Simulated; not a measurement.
# Rb4Ge4Mn2, a composed functional: a self-consistent calculation at fixed positions

Program: an electronic-structure code (development build), plane waves with its own PAW datasets. The cell is a known structure type with other elements put in, then strained and with its atoms displaced. It was generated, and needn't be a real material.

## Input

Lengths are in Å, energies in eV and positions fractional. Keys for the starting density, mixing and convergence are left out.

```yaml
crystal:
  lattice:
    - [0.108715, 0.047495, 6.412789]
    - [7.313721, -0.08913, 0.121263]
    - [3.517448, 7.05999, -3.095208]
  atoms:
    - { symbol: Rb, position: [0.140158, 0.205625, 0.303792] }
    - { symbol: Rb, position: [0.878598, 0.827519, 0.70618] }
    - { symbol: Rb, position: [0.382498, 0.496713, 0.724889] }
    - { symbol: Rb, position: [0.618591, 0.520584, 0.26178] }
    - { symbol: Ge, position: [0.895614, 0.317876, 0.761248] }
    - { symbol: Ge, position: [0.085388, 0.749462, 0.176523] }
    - { symbol: Ge, position: [0.597697, 0.055376, 0.234726] }
    - { symbol: Ge, position: [0.368469, 0.904367, 0.769129] }
    - { symbol: Mn, position: [0.257429, 0.005599, 0.015564] }
    - { symbol: Mn, position: [0.757573, 0.005835, 0.982976] }
kpoints:
  mp_grid: { grid: [3, 3, 3], shift: [0.0, 0.5, 0.0] }
magnetization:
  spin_polarized: false
scf:
  occupations: { method: cold, width: 0.1867 }
  lower_state_search: "off"
hamiltonian:
  pseudopotentials: { kind: paw }
  xc:
    exchange: { pbe: { weight: 1.0, kappa: 1.036, mu: 0.1831 } }
    correlation: pbe
basis:
  ecutwfc: 420
```

## Result

- Free energy: -37880.8672 eV per cell, -3788.0867 eV per atom (its zero depends on the PAW datasets)
- Energy extrapolated to zero smearing: -37880.8533 eV per cell
- Valence electrons: 122
- k-points at the start of the run: 14
- Spin: not polarised

Electrons near each atom are the smooth valence density's integral over a sphere (radii in Å: Rb 1.40, Ge 1.40, Mn 1.40). The spheres may overlap, only waves up to 11 Å⁻¹ are summed, and the values aren't ionic charges.

| Atom | Electrons |
|---|---|
| Rb 1 | 7.47 |
| Rb 2 | 7.50 |
| Rb 3 | 7.48 |
| Rb 4 | 7.47 |
| Ge 5 | 12.66 |
| Ge 6 | 12.92 |
| Ge 7 | 12.74 |
| Ge 8 | 12.68 |
| Mn 9 | 14.24 |
| Mn 10 | 14.14 |

Long-wave Fourier components of the smooth valence density, as its integral over the cell times exp(-iG·r), in electrons:

| h k l | d, Å | Re | Im |
|---|---|---|---|
| 0 0 1 | 7.126 | 31.0 | 1.54 |
| 0 1 0 | 6.569 | 35.8 | 3.28 |
| 0 1 1 | 6.440 | 29.3 | -0.36 |
| 1 0 0 | 5.879 | 1.19 | -1.28 |
| 1 0 -1 | 5.813 | 2.00 | -4.76 |
| 1 1 0 | 4.902 | 3.64 | -3.00 |
| 1 -1 -1 | 4.740 | 4.38 | 0.33 |
| 1 1 -1 | 4.048 | -17.0 | -1.56 |
| 1 1 1 | 4.029 | 21.9 | 7.20 |
| 0 1 -1 | 4.029 | 24.7 | 8.92 |
| 1 -1 0 | 3.997 | -18.1 | -2.99 |
| 0 1 2 | 3.939 | 29.8 | -0.24 |
| 1 -1 -2 | 3.898 | 30.0 | -2.91 |
| 1 0 1 | 3.845 | 1.76 | 0.62 |

This state isn't known to be the ground state.
